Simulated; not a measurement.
# Er3Co9, r2SCAN: a self-consistent calculation at fixed positions

Program: an electronic-structure code (development build), plane waves with its own PAW datasets. The cell is a known structure type with other elements put in, then strained and with its atoms displaced. It was generated, and needn't be a real material.

## Input

Lengths are in Å, energies in eV and positions fractional. Keys for the starting density, mixing and convergence are left out.

```yaml
crystal:
  lattice:
    - [4.955606, -0.024935, 0.048761]
    - [-2.499397, 4.347385, -0.044426]
    - [0.093384, -2.927437, 8.061103]
  atoms:
    - { symbol: Er, position: [0.167752, 0.314392, 0.42029] }
    - { symbol: Er, position: [0.873329, 0.752461, 0.589599] }
    - { symbol: Er, position: [0.970032, 0.959036, 0.999925] }
    - { symbol: Co, position: [0.527731, 0.982043, 0.51168] }
    - { symbol: Co, position: [0.355604, 0.709817, 0.005003] }
    - { symbol: Co, position: [0.666529, 0.315184, 0.988334] }
    - { symbol: Co, position: [0.581036, 0.645078, 0.231606] }
    - { symbol: Co, position: [0.596747, 0.170806, 0.250838] }
    - { symbol: Co, position: [0.096195, 0.694102, 0.251585] }
    - { symbol: Co, position: [0.397767, 0.311088, 0.755359] }
    - { symbol: Co, position: [0.903135, 0.361559, 0.768379] }
    - { symbol: Co, position: [0.415105, 0.809125, 0.750103] }
kpoints:
  mp_grid: { grid: [4, 5, 3], shift: [0.5, 0.5, 0.5] }
magnetization:
  spin_polarized: false
scf:
  occupations: { method: fermi_dirac }
  lower_state_search: standard
hamiltonian:
  pseudopotentials: { kind: paw }
  xc: r2scan
basis:
  ecutwfc: 500
```

## Result

- Free energy: -82470.6550 eV per cell, -6872.5546 eV per atom (its zero depends on the PAW datasets)
- Energy extrapolated to zero smearing: -82469.8366 eV per cell
- Valence electrons: 219
- k-points at the start of the run: 30
- Spin: not polarised

Electrons near each atom are the smooth valence density's integral over a sphere (radii in Å: Er 1.40, Co 1.39). The spheres may overlap, only waves up to 11 Å⁻¹ are summed, and the values aren't ionic charges.

| Atom | Electrons |
|---|---|
| Er 1 | 20.13 |
| Er 2 | 20.20 |
| Er 3 | 20.09 |
| Co 4 | 16.84 |
| Co 5 | 16.89 |
| Co 6 | 16.93 |
| Co 7 | 16.85 |
| Co 8 | 16.87 |
| Co 9 | 16.83 |
| Co 10 | 16.88 |
| Co 11 | 16.97 |
| Co 12 | 16.97 |

Long-wave Fourier components of the smooth valence density, as its integral over the cell times exp(-iG·r), in electrons:

| h k l | d, Å | Re | Im |
|---|---|---|---|
| 0 0 1 | 8.046 | 5.44 | 2.97 |
| 0 1 -1 | 4.273 | -10.9 | 0.79 |
| 1 -1 0 | 4.237 | -15.3 | 0.63 |
| 1 0 0 | 4.227 | -17.5 | 3.54 |
| 1 -1 1 | 4.096 | -6.00 | -7.49 |
| 0 1 0 | 4.068 | -1.24 | 9.43 |
| 0 0 2 | 4.023 | -8.79 | -0.51 |
| 1 0 -1 | 4.021 | -2.76 | 4.69 |
| 0 1 -2 | 3.536 | -3.44 | 12.7 |
| 1 0 1 | 3.514 | -3.13 | 6.84 |
| 1 -1 -1 | 3.477 | -4.44 | -5.00 |
| 1 -1 2 | 3.255 | 3.05 | 2.21 |
| 0 1 1 | 3.211 | 3.53 | 3.41 |
| 1 0 -2 | 3.185 | -0.68 | 1.86 |

This state isn't known to be the ground state.
